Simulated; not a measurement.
# V2, PBE: a self-consistent calculation at fixed positions

Program: an electronic-structure code (development build), plane waves with its own PAW datasets. The system is an isolated atom, molecule or cluster in a periodic box.

## Input

Lengths are in Å, energies in eV and positions fractional. Keys for the starting density, mixing and convergence are left out.

```yaml
crystal:
  lattice:
    - [11.266113, 0.0, 0.0]
    - [0.0, 7.542217, 0.0]
    - [0.0, 0.0, 7.276138]
  atoms:
    - { symbol: V, position: [0.538266, 0.07917, 0.747352] }
    - { symbol: V, position: [0.806307, 0.247318, 0.504793] }
kpoints:
  mp_grid: { grid: [1, 1, 1], shift: [0.0, 0.0, 0.0] }
magnetization:
  spin_polarized: false
scf:
  occupations: { method: fermi_dirac }
  lower_state_search: "off"
hamiltonian:
  pseudopotentials: { kind: paw }
  xc: pbe
basis:
  ecutwfc: 420
```

## Result

- Free energy: -5810.7149 eV per cell, -2905.3575 eV per atom (its zero depends on the PAW datasets)
- Energy extrapolated to zero smearing: -5810.1128 eV per cell
- Valence electrons: 26
- k-points at the start of the run: 1
- Spin: not polarised

Electrons near each atom are the smooth valence density's integral over a sphere (radii in Å: V 1.40). The spheres may overlap, only waves up to 11 Å⁻¹ are summed, and the values aren't ionic charges.

| Atom | Electrons |
|---|---|
| V 1 | 11.46 |
| V 2 | 11.46 |

Long-wave Fourier components of the smooth valence density, as its integral over the cell times exp(-iG·r), in electrons:

| h k l | d, Å | Re | Im |
|---|---|---|---|
| 1 0 0 | 11.266 | -7.82 | 14.7 |
| 0 1 0 | 7.542 | 10.6 | -17.4 |
| 0 0 1 | 7.276 | -11.9 | 12.1 |
| 1 1 0 | 6.267 | 2.42 | 4.07 |
| 1 -1 0 | 6.267 | -21.5 | 1.23 |
| 1 0 1 | 6.112 | -6.72 | -21.4 |
| 1 0 -1 | 6.112 | -0.48 | 0.14 |
| 2 0 0 | 5.633 | 1.29 | 1.91 |
| 0 1 1 | 5.237 | 5.13 | 20.3 |
| 0 1 -1 | 5.237 | -5.99 | 1.42 |
| 1 1 1 | 4.749 | -16.7 | -4.10 |
| 1 1 -1 | 4.749 | -2.75 | 10.5 |
| 1 -1 1 | 4.749 | 12.4 | -14.1 |
| 1 -1 -1 | 4.749 | 7.44 | 6.73 |

This state isn't known to be the ground state.
